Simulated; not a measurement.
# SbSe4Na3, LDA with spin-orbit coupling: a self-consistent calculation at fixed positions

Program: an electronic-structure code (development build), plane waves with its own PAW datasets. The cell is strained, with displaced atoms. It was generated, and needn't be a real material.

## Input

Lengths are in Å, energies in eV and positions fractional. Keys for the starting density, mixing and convergence are left out.

```yaml
crystal:
  lattice:
    - [-3.76784, 3.675327, 3.655894]
    - [3.897725, -3.718929, 3.829382]
    - [3.643898, 3.594988, -3.699497]
  atoms:
    - { symbol: Sb, position: [0.017396, 0.036933, 0.001655] }
    - { symbol: Se, position: [0.433287, 0.429824, 0.411624] }
    - { symbol: Se, position: [0.633195, 0.02019, 0.026225] }
    - { symbol: Se, position: [0.030033, 0.021591, 0.61918] }
    - { symbol: Se, position: [0.938731, 0.576028, 0.940497] }
    - { symbol: Na, position: [0.088463, 0.528954, 0.512048] }
    - { symbol: Na, position: [0.525757, 0.021764, 0.534442] }
    - { symbol: Na, position: [0.458481, 0.483452, 0.99833] }
kpoints:
  mp_grid: { grid: [4, 4, 4], shift: [0.0, 0.5, 0.5] }
magnetization:
  noncollinear: true
  spin_orbit: true
scf:
  occupations: { method: fermi_dirac }
hamiltonian:
  pseudopotentials: { kind: paw_fr }
  xc: lda
basis:
  ecutwfc: 420
```

## Result

- Free energy: -32276.4424 eV per cell, -4034.5553 eV per atom (its zero depends on the PAW datasets)
- Energy extrapolated to zero smearing: -32276.4339 eV per cell
- Valence electrons: 106
- k-points at the start of the run: 32
- Spin: spinor wavefunctions, with every site's spin moment under 0.01 μB

Electrons near each atom are the smooth valence density's integral over a sphere (radii in Å: Sb 1.40, Se 1.40, Na 1.40). The spheres may overlap, only waves up to 11 Å⁻¹ are summed, and the values aren't ionic charges.

| Atom | Electrons |
|---|---|
| Sb 1 | 13.17 |
| Se 2 | 14.93 |
| Se 3 | 14.98 |
| Se 4 | 15.04 |
| Se 5 | 14.84 |
| Na 6 | 8.26 |
| Na 7 | 8.22 |
| Na 8 | 8.29 |

Long-wave Fourier components of the smooth valence density, as the integral over the cell of the density times exp(-iG·r), in electrons:

| h k l | d, Å | Re | Im |
|---|---|---|---|
| 0 1 0 | 5.402 | 6.67 | -6.52 |
| 1 -1 0 | 5.320 | 12.9 | 3.24 |
| 0 1 -1 | 5.242 | 11.2 | -3.46 |
| 1 0 -1 | 5.220 | 10.3 | 0.46 |
| 1 0 0 | 5.184 | 7.88 | 1.07 |
| 0 0 1 | 5.146 | 9.09 | 7.15 |
| 1 -1 -1 | 3.768 | -10.1 | 1.09 |
| 1 1 -1 | 3.741 | -13.4 | -0.22 |
| 1 -1 1 | 3.634 | -0.33 | -2.11 |
| 1 -2 0 | 3.131 | -3.93 | 23.9 |
| 0 2 -1 | 3.107 | -5.15 | -21.0 |
| 1 -2 1 | 3.060 | -5.48 | 30.0 |
| 1 1 0 | 3.049 | 3.68 | 21.0 |
| 0 1 1 | 3.048 | 0.81 | 13.7 |

This state isn't known to be the ground state.
